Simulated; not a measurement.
# OH2, PBE: a self-consistent calculation at fixed positions

Program: an electronic-structure code (development build), plane waves with its own PAW datasets. The system is an isolated atom, molecule or cluster in a periodic box.

## Input

Lengths are in Å, energies in eV and positions fractional. Keys for the starting density, mixing and convergence are left out.

```yaml
crystal:
  lattice:
    - [10.088562, 0.0, 0.0]
    - [0.0, 9.409904, 0.0]
    - [0.0, 0.0, 8.630439]
  atoms:
    - { symbol: O, position: [0.499112531, 0.53149357, 0.510654372], spin: 1.0 }
    - { symbol: H, position: [0.422247351, 0.487445109, 0.493013313] }
    - { symbol: H, position: [0.577752649, 0.46850643, 0.489345628] }
kpoints:
  mp_grid: { grid: [1, 1, 1], shift: [0.0, 0.0, 0.0] }
magnetization:
  spin_polarized: true
scf:
  occupations: { method: gaussian, width: 0.1847 }
hamiltonian:
  pseudopotentials: { kind: paw }
  xc: pbe
basis:
  ecutwfc: 420
total_charge: 1
```

## Result

- Free energy: -588.4566 eV per cell, -196.1522 eV per atom (its zero depends on the PAW datasets)
- Energy extrapolated to zero smearing: -588.4566 eV per cell
- Valence electrons: 7
- k-points at the start of the run: 1
- Spin: collinear
- Total spin moment of the cell: about 1.0 μB

Electrons near each atom are the smooth valence density's integral over a sphere (radii in Å: O 0.95, H 0.66). The spheres may overlap, only waves up to 11 Å⁻¹ are summed, and the values aren't ionic charges. The spin moments are the program's own, from other spheres that don't overlap.

| Atom | Electrons | Spin moment, μB |
|---|---|---|
| O 1 | 5.64 | 0.28 |
| H 2 | 1.22 | 0.00 |
| H 3 | 0.89 | -0.01 |

Long-wave Fourier components of the smooth valence density, as its integral over the cell times exp(-iG·r), in electrons:

| h k l | d, Å | Re | Im |
|---|---|---|---|
| 1 0 0 | 10.089 | -6.69 | -0.04 |
| 0 1 0 | 9.410 | -6.64 | 0.99 |
| 0 0 1 | 8.630 | -6.73 | 0.33 |
| 1 1 0 | 6.881 | 6.37 | -0.93 |
| 1 -1 0 | 6.881 | 6.32 | 1.01 |
| 1 0 1 | 6.558 | 6.44 | -0.28 |
| 1 0 -1 | 6.558 | 6.43 | 0.36 |
| 0 1 1 | 6.360 | 6.28 | -1.26 |
| 0 1 -1 | 6.360 | 6.48 | -0.64 |
| 1 1 1 | 5.380 | -6.04 | 1.19 |
| 1 1 -1 | 5.380 | -6.22 | 0.59 |
| 1 -1 1 | 5.380 | -6.18 | -0.67 |
| 1 -1 -1 | 5.380 | -5.98 | -1.27 |
| 2 0 0 | 5.044 | 5.87 | 0.07 |

This state isn't known to be the ground state.
